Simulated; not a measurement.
# Ni2P2, PBE +U: a self-consistent calculation at fixed positions

Program: an electronic-structure code (development build), plane waves with its own PAW datasets. The cell is a known structure type with other elements put in, at an estimated volume. It was generated, and needn't be a real material.

## Input

Lengths are in Å, energies in eV and positions fractional. Keys for the starting density, mixing and convergence are left out.

```yaml
crystal:
  lattice:
    - [2.50095154, 2.50095154, 0.0]
    - [-2.50095154, 2.50095154, 0.0]
    - [0.0, 0.0, 5.00190309]
  atoms:
    - { symbol: Ni, position: [0.0, 0.0, 0.0], spin: 3.0 }
    - { symbol: Ni, position: [0.5, 0.5, 0.5], spin: 3.0 }
    - { symbol: P, position: [0.0, 0.0, 0.5] }
    - { symbol: P, position: [0.5, 0.5, 0.0] }
kpoints:
  mp_grid: { grid: [5, 5, 4], shift: [0.5, 0.5, 0.5] }
magnetization:
  spin_polarized: true
scf:
  occupations: { method: gaussian, width: 0.0976 }
hamiltonian:
  pseudopotentials: { kind: paw }
  xc: pbe
  hubbard:
    projectors: all-electron-ortho-atomic
    sites: [{ species: Ni, l: d, u_eff: 4.89 }]
basis:
  ecutwfc: 420
```

## Result

- Free energy: -13186.3051 eV per cell, -3296.5763 eV per atom (its zero depends on the PAW datasets)
- Energy extrapolated to zero smearing: -13186.3031 eV per cell
- Valence electrons: 46
- k-points at the start of the run: 50 (the crystal's symmetry wasn't imposed)
- Spin: collinear
- Total spin moment of the cell: about 1.4 μB

Electrons near each atom are the smooth valence density's integral over a sphere (radii in Å: Ni 1.38, P 1.39). The spheres may overlap, only waves up to 11 Å⁻¹ are summed, and the values aren't ionic charges. The spin moments are the program's own, from other spheres that don't overlap.

| Atom | Electrons | Spin moment, μB |
|---|---|---|
| Ni 1 | 17.54 | 0.85 |
| Ni 2 | 17.54 | 0.85 |
| P 3 | 4.37 | -0.12 |
| P 4 | 4.37 | -0.12 |

Long-wave Fourier components of the smooth valence density, as the integral over the cell of the density times exp(-iG·r), in electrons:

| h k l | d, Å | Re | Im |
|---|---|---|---|
| 0 1 1 | 2.888 | 23.5 | 0.00 |
| 0 1 -1 | 2.888 | 23.5 | 0.00 |
| 1 0 1 | 2.888 | 23.5 | 0.00 |
| 1 0 -1 | 2.888 | 23.5 | 0.00 |
| 0 0 2 | 2.501 | 26.6 | 0.00 |
| 1 1 0 | 2.501 | 26.6 | 0.00 |
| 1 -1 0 | 2.501 | 26.6 | 0.00 |
| 1 1 1 | 2.237 | 0.05 | 0.00 |
| 1 1 -1 | 2.237 | 0.05 | 0.00 |
| 1 -1 1 | 2.237 | -0.05 | 0.00 |
| 1 -1 -1 | 2.237 | -0.05 | 0.00 |
| 1 1 2 | 1.768 | 18.9 | 0.00 |
| 1 1 -2 | 1.768 | 18.9 | 0.00 |
| 1 -1 2 | 1.768 | 18.9 | 0.00 |

This state isn't known to be the ground state.
